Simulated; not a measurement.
# Cd2Cu4SiSbS8, a composed functional: a self-consistent calculation at fixed positions

Program: an electronic-structure code (development build), plane waves with its own PAW datasets. The cell is a crystal's, with a point defect. It was generated, and needn't be a real material.

## Input

Lengths are in Å, energies in eV and positions fractional. Keys for the starting density, mixing and convergence are left out.

```yaml
crystal:
  lattice:
    - [7.94566, -0.104306, 0.137602]
    - [-0.088845, 6.83641, 0.209791]
    - [0.113019, 0.202298, 6.418516]
  atoms:
    - { symbol: Cd, position: [0.004754, 0.37089, 0.860087] }
    - { symbol: Cd, position: [0.511564, 0.616993, 0.367168] }
    - { symbol: Cu, position: [0.222117, 0.147367, 0.363559] }
    - { symbol: Cu, position: [0.236468, 0.802377, 0.895484] }
    - { symbol: Cu, position: [0.761853, 0.214225, 0.361913] }
    - { symbol: Cu, position: [0.74355, 0.830803, 0.836753] }
    - { symbol: Si, position: [0.019012, 0.688721, 0.329548] }
    - { symbol: Sb, position: [0.502439, 0.343153, 0.843899] }
    - { symbol: S, position: [0.015234, 0.372252, 0.457782] }
    - { symbol: S, position: [0.528838, 0.663483, 0.966178] }
    - { symbol: S, position: [0.983685, 0.685156, 0.012919] }
    - { symbol: S, position: [0.506288, 0.317513, 0.559277] }
    - { symbol: S, position: [0.264035, 0.187492, 0.972249] }
    - { symbol: S, position: [0.23076, 0.840604, 0.51436] }
    - { symbol: S, position: [0.741424, 0.176193, 0.021007] }
    - { symbol: S, position: [0.812944, 0.848093, 0.491692] }
kpoints:
  mp_grid: { grid: [3, 3, 3], shift: [0.0, 0.5, 0.5] }
magnetization:
  spin_polarized: false
scf:
  occupations: { method: cold, width: 0.1617 }
  lower_state_search: "off"
hamiltonian:
  pseudopotentials: { kind: paw }
  xc: { exchange: { pbe: 0.35, rpbe: 0.65 }, correlation: pbe }
basis:
  ecutwfc: 420
```

## Result

- Free energy: -57394.9424 eV per cell, -3587.1839 eV per atom (its zero depends on the PAW datasets)
- Energy extrapolated to zero smearing: -57394.9332 eV per cell
- Valence electrons: 183
- k-points at the start of the run: 14
- Spin: not polarised

Electrons near each atom are the smooth valence density's integral over a sphere (radii in Å: Cd 1.40, Cu 1.40, Si 1.40, Sb 1.40, S 1.32). The spheres may overlap, only waves up to 11 Å⁻¹ are summed, and the values aren't ionic charges.

| Atom | Electrons |
|---|---|
| Cd 1 | 18.78 |
| Cd 2 | 18.69 |
| Cu 3 | 18.39 |
| Cu 4 | 18.37 |
| Cu 5 | 18.47 |
| Cu 6 | 18.63 |
| Si 7 | 3.67 |
| Sb 8 | 14.05 |
| S 9 | 5.42 |
| S 10 | 5.51 |
| S 11 | 5.62 |
| S 12 | 6.22 |
| S 13 | 5.47 |
| S 14 | 5.34 |
| S 15 | 5.37 |
| S 16 | 5.37 |

Long-wave Fourier components of the smooth valence density, as its integral over the cell times exp(-iG·r), in electrons:

| h k l | d, Å | Re | Im |
|---|---|---|---|
| 1 0 0 | 7.940 | -2.93 | 1.78 |
| 0 1 0 | 6.824 | -5.50 | -8.38 |
| 0 0 1 | 6.406 | 5.68 | 9.29 |
| 1 -1 0 | 5.248 | 6.58 | 6.54 |
| 1 1 0 | 5.106 | 11.6 | -14.9 |
| 1 0 1 | 5.076 | 8.18 | 2.86 |
| 1 0 -1 | 4.900 | 10.8 | -10.3 |
| 0 1 1 | 4.824 | -20.7 | 12.7 |
| 0 1 -1 | 4.531 | 14.2 | 21.8 |
| 1 1 1 | 4.137 | -27.0 | -6.91 |
| 1 -1 -1 | 4.109 | -15.3 | 4.16 |
| 1 -1 1 | 4.012 | -13.0 | -6.98 |
| 2 0 0 | 3.970 | -18.9 | -10.7 |
| 1 1 -1 | 3.863 | 6.80 | 26.1 |

This state isn't known to be the ground state.
